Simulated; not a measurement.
# O3AgNHgNd, a composed functional: a self-consistent calculation at fixed positions

Program: an electronic-structure code (development build), plane waves with its own PAW datasets. The cell is a stack of two films. It was generated, and needn't be a real material.

## Input

Lengths are in Å, energies in eV and positions fractional. Keys for the starting density, mixing and convergence are left out.

```yaml
crystal:
  lattice:
    - [3.954489, 0.001931, 0.001338]
    - [0.427667, 3.950197, -0.000112]
    - [0.002733, -0.000529, 8.088729]
  atoms:
    - { symbol: O, position: [0.108427, 0.327564, 0.412478] }
    - { symbol: O, position: [0.50255, 0.928177, 0.413977] }
    - { symbol: O, position: [0.437613, 0.26118, 0.198939] }
    - { symbol: Ag, position: [0.856324, 0.672336, 0.116032] }
    - { symbol: "N", position: [0.352779, 0.179032, 0.346441] }
    - { symbol: Hg, position: [0.056043, 0.105145, 0.866199] }
    - { symbol: Nd, position: [0.553751, 0.600869, 0.647349] }
kpoints:
  mp_grid: { grid: [5, 5, 3], shift: [0.5, 0.0, 0.0] }
magnetization:
  spin_polarized: false
scf:
  occupations: { method: fermi_dirac }
  lower_state_search: "off"
hamiltonian:
  pseudopotentials: { kind: paw }
  xc: { exchange: { slater: 0.14, rpbe: 0.86 }, correlation: lyp }
basis:
  ecutwfc: 420
```

## Result

- Free energy: -30700.5620 eV per cell, -4385.7946 eV per atom (its zero depends on the PAW datasets)
- Energy extrapolated to zero smearing: -30700.2416 eV per cell
- Valence electrons: 76
- k-points at the start of the run: 38
- Spin: not polarised

Electrons near each atom are the smooth valence density's integral over a sphere (radii in Å: O 0.95, Ag 1.40, N 1.02, Hg 1.40, Nd 1.40). The spheres may overlap, only waves up to 11 Å⁻¹ are summed, and the values aren't ionic charges.

| Atom | Electrons |
|---|---|
| O 1 | 6.12 |
| O 2 | 6.09 |
| O 3 | 5.89 |
| Ag 4 | 17.86 |
| N 5 | 6.94 |
| Hg 6 | 18.60 |
| Nd 7 | 11.52 |

Long-wave Fourier components of the smooth valence density, as its integral over the cell times exp(-iG·r), in electrons:

| h k l | d, Å | Re | Im |
|---|---|---|---|
| 0 0 1 | 8.089 | 7.78 | -3.40 |
| 0 0 2 | 4.044 | -3.14 | 1.11 |
| 0 1 0 | 3.950 | 1.34 | -1.48 |
| 1 0 0 | 3.931 | 7.27 | 1.42 |
| 0 1 -1 | 3.550 | 0.71 | -3.03 |
| 0 1 1 | 3.549 | 6.38 | 8.50 |
| 1 0 1 | 3.537 | 23.8 | 11.5 |
| 1 0 -1 | 3.535 | 17.0 | 2.32 |
| 1 1 0 | 2.950 | -14.5 | -12.3 |
| 0 1 -2 | 2.826 | -22.3 | -17.9 |
| 0 1 2 | 2.826 | 23.2 | 27.1 |
| 1 0 2 | 2.820 | 23.2 | 11.0 |
| 1 0 -2 | 2.818 | -14.3 | -7.30 |
| 1 1 1 | 2.772 | 16.2 | 24.4 |

This state isn't known to be the ground state.
